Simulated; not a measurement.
# PtN, a composed functional: a self-consistent calculation at fixed positions

Program: an electronic-structure code (development build), plane waves with its own PAW datasets. The cell is a known structure type with other elements put in, at an estimated volume. It was generated, and needn't be a real material.

## Input

Lengths are in Å, energies in eV and positions fractional. Keys for the starting density, mixing and convergence are left out.

```yaml
crystal:
  lattice:
    - [0.0, 2.163424, 2.163424]
    - [2.163424, 0.0, 2.163424]
    - [2.163424, 2.163424, 0.0]
  atoms:
    - { symbol: Pt, position: [0.5, 0.5, 0.5] }
    - { symbol: "N", position: [0.0, 0.0, 0.0] }
kpoints:
  mp_grid: { grid: [7, 7, 7], shift: [0.0, 0.0, 0.0] }
magnetization:
  spin_polarized: false
scf:
  occupations: { method: fermi_dirac }
  lower_state_search: "off"
hamiltonian:
  pseudopotentials: { kind: paw }
  xc:
    exchange: { pbe: { weight: 1.0, kappa: 0.609, mu: 0.2193 } }
    correlation: { pbe: { weight: 1.0, beta: 0.0355 } }
basis:
  ecutwfc: 420
```

## Result

- Free energy: -12921.6387 eV per cell, -6460.8194 eV per atom (its zero depends on the PAW datasets)
- Energy extrapolated to zero smearing: -12921.6242 eV per cell
- Valence electrons: 23
- k-points at the start of the run: 20
- Spin: not polarised

Electrons near each atom are the smooth valence density's integral over a sphere (radii in Å: Pt 1.40, N 1.02). The spheres may overlap, only waves up to 11 Å⁻¹ are summed, and the values aren't ionic charges.

| Atom | Electrons |
|---|---|
| Pt 1 | 17.32 |
| N 2 | 4.96 |

Long-wave Fourier components of the smooth valence density, as the integral over the cell of the density times exp(-iG·r), in electrons:

| h k l | d, Å | Re | Im |
|---|---|---|---|
| 0 0 1 | 2.498 | -6.12 | 0.00 |
| 0 1 0 | 2.498 | -6.12 | 0.00 |
| 1 0 0 | 2.498 | -6.12 | 0.00 |
| 1 1 1 | 2.498 | -6.12 | 0.00 |
| 0 1 1 | 2.163 | 9.61 | 0.00 |
| 1 0 1 | 2.163 | 9.61 | 0.00 |
| 1 1 0 | 2.163 | 9.61 | 0.00 |
| 0 1 -1 | 1.530 | 4.66 | 0.00 |
| 1 0 -1 | 1.530 | 4.66 | 0.00 |
| 1 1 2 | 1.530 | 4.66 | 0.00 |
| 1 2 1 | 1.530 | 4.66 | 0.00 |
| 1 -1 0 | 1.530 | 4.66 | 0.00 |
| 2 1 1 | 1.530 | 4.66 | 0.00 |
| 0 1 2 | 1.305 | -1.44 | 0.00 |

This state isn't known to be the ground state.
